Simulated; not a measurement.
# O4Na2Tl2, PBE: a self-consistent calculation at fixed positions

Program: an electronic-structure code (development build), plane waves with its own PAW datasets. The cell is strained, with displaced atoms. It was generated, and needn't be a real material.

## Input

Lengths are in Å, energies in eV and positions fractional. Keys for the starting density, mixing and convergence are left out.

```yaml
crystal:
  lattice:
    - [4.989341, 2.804596, 0.207867]
    - [-1.719182, 2.901709, 0.087367]
    - [0.126951, -1.695548, 5.253368]
  atoms:
    - { symbol: O, position: [0.075717, 0.379082, 0.777826] }
    - { symbol: O, position: [0.643997, 0.868218, 0.756335] }
    - { symbol: O, position: [0.38602, 0.128995, 0.254569] }
    - { symbol: O, position: [0.89809, 0.639154, 0.230891] }
    - { symbol: Na, position: [0.275828, 0.713762, 0.463846] }
    - { symbol: Na, position: [0.762906, 0.227788, 0.480031] }
    - { symbol: Tl, position: [0.984235, 0.030574, 0.033461] }
    - { symbol: Tl, position: [0.514943, 0.513765, 0.016939] }
kpoints:
  mp_grid: { grid: [3, 6, 4], shift: [0.0, 0.5, 0.5] }
magnetization:
  spin_polarized: false
scf:
  occupations: { method: gaussian, width: 0.1289 }
  lower_state_search: "off"
hamiltonian:
  pseudopotentials: { kind: paw }
  xc: pbe
basis:
  ecutwfc: 420
```

## Result

- Free energy: -28127.5389 eV per cell, -3515.9424 eV per atom (its zero depends on the PAW datasets)
- Energy extrapolated to zero smearing: -28127.5389 eV per cell
- Valence electrons: 68
- k-points at the start of the run: 36
- Spin: not polarised

Electrons near each atom are the smooth valence density's integral over a sphere (radii in Å: O 0.95, Na 1.40, Tl 1.40). The spheres may overlap, only waves up to 11 Å⁻¹ are summed, and the values aren't ionic charges.

| Atom | Electrons |
|---|---|
| O 1 | 5.56 |
| O 2 | 5.56 |
| O 3 | 5.61 |
| O 4 | 5.73 |
| Na 5 | 8.59 |
| Na 6 | 8.59 |
| Tl 7 | 11.61 |
| Tl 8 | 11.29 |

Long-wave Fourier components of the smooth valence density, as the integral over the cell of the density times exp(-iG·r), in electrons:

| h k l | d, Å | Re | Im |
|---|---|---|---|
| 1 0 0 | 5.694 | 1.17 | 3.60 |
| 0 0 1 | 5.315 | 6.26 | -5.94 |
| 1 0 -1 | 4.106 | 4.26 | 1.23 |
| 1 0 1 | 3.697 | -0.78 | 2.03 |
| 0 1 0 | 3.262 | -0.71 | -0.48 |
| 0 1 -1 | 3.162 | -0.92 | 0.53 |
| 1 -1 0 | 2.890 | -0.68 | 5.46 |
| 2 0 0 | 2.847 | 3.50 | 3.95 |
| 1 1 -1 | 2.784 | -3.66 | 1.55 |
| 1 1 0 | 2.774 | 8.60 | -0.39 |
| 1 -1 1 | 2.746 | 8.37 | -1.65 |
| 0 0 2 | 2.658 | 7.12 | 1.60 |
| 2 0 -1 | 2.627 | 8.07 | -3.25 |
| 1 0 -2 | 2.511 | -4.28 | 1.79 |

This state isn't known to be the ground state.
